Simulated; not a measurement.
# K2F6Co2, BLYP: a self-consistent calculation at fixed positions

Program: an electronic-structure code (development build), plane waves with its own PAW datasets. The cell is a slab in vacuum. It was generated, and needn't be a real material.

## Input

Lengths are in Å, energies in eV and positions fractional. Keys for the starting density, mixing and convergence are left out.

```yaml
crystal:
  lattice:
    - [4.054439, 0.0, 0.0]
    - [0.04473, -4.027985, 0.0]
    - [0.0, 0.0, 21.9645]
  atoms:
    - { symbol: K, position: [0.972748, 0.975689, 0.043654], spin: 0.0 }
    - { symbol: K, position: [0.01834, 0.96694, 0.222752], spin: 0.0 }
    - { symbol: F, position: [0.516026, 0.971969, 0.140758], spin: 0.0 }
    - { symbol: F, position: [0.486357, 0.006864, 0.322491], spin: 0.0 }
    - { symbol: F, position: [0.013395, 0.490471, 0.137916], spin: 0.0 }
    - { symbol: F, position: [0.01045, 0.411082, 0.32485], spin: 0.0 }
    - { symbol: F, position: [0.528974, 0.508751, 0.048037], spin: 0.0 }
    - { symbol: F, position: [0.459874, 0.495339, 0.229868], spin: 0.0 }
    - { symbol: Co, position: [0.486106, 0.469173, 0.136953], spin: 3.0 }
    - { symbol: Co, position: [0.524055, 0.510214, 0.318672], spin: -3.0 }
kpoints:
  mp_grid: { grid: [5, 5, 1], shift: [0.0, 0.5, 0.0] }
magnetization:
  spin_polarized: true
scf:
  occupations: { method: fermi_dirac }
hamiltonian:
  pseudopotentials: { kind: paw }
  xc: blyp
basis:
  ecutwfc: 420
```

## Result

- Free energy: -18225.6539 eV per cell, -1822.5654 eV per atom (its zero depends on the PAW datasets)
- Energy extrapolated to zero smearing: -18225.6092 eV per cell
- Valence electrons: 94
- k-points at the start of the run: 13
- Spin: collinear
- Total spin moment of the cell: about -0.1 μB

Electrons near each atom are the smooth valence density's integral over a sphere (radii in Å: K 1.40, F 0.96, Co 1.39). The spheres may overlap, only waves up to 11 Å⁻¹ are summed, and the values aren't ionic charges. The spin moments are the program's own, from other spheres that don't overlap.

| Atom | Electrons | Spin moment, μB |
|---|---|---|
| K 1 | 7.81 | 0.00 |
| K 2 | 7.86 | 0.00 |
| F 3 | 6.74 | 0.08 |
| F 4 | 6.70 | -0.10 |
| F 5 | 6.75 | 0.08 |
| F 6 | 6.69 | -0.10 |
| F 7 | 6.70 | 0.05 |
| F 8 | 6.74 | -0.01 |
| Co 9 | 16.68 | 2.45 |
| Co 10 | 16.30 | -2.49 |

Long-wave Fourier components of the smooth valence density, as its integral over the cell times exp(-iG·r), in electrons:

| h k l | d, Å | Re | Im |
|---|---|---|---|
| 0 0 1 | 21.965 | 24.2 | -71.5 |
| 0 0 2 | 10.982 | -25.7 | -19.3 |
| 0 0 3 | 7.322 | 6.53 | -6.41 |
| 0 0 4 | 5.491 | -15.8 | -23.4 |
| 0 0 5 | 4.393 | -20.6 | 19.3 |
| 1 0 0 | 4.054 | -27.4 | -0.04 |
| 0 1 0 | 4.028 | -26.8 | -2.24 |
| 1 0 1 | 3.987 | -4.47 | 23.6 |
| 1 0 -1 | 3.987 | -1.66 | -22.3 |
| 0 1 1 | 3.962 | -5.86 | 23.6 |
| 0 1 -1 | 3.962 | -1.08 | -20.9 |
| 1 0 2 | 3.803 | 9.90 | 6.44 |
| 1 0 -2 | 3.803 | 12.6 | 0.17 |
| 0 1 2 | 3.782 | 11.5 | 5.44 |

This state isn't known to be the ground state.
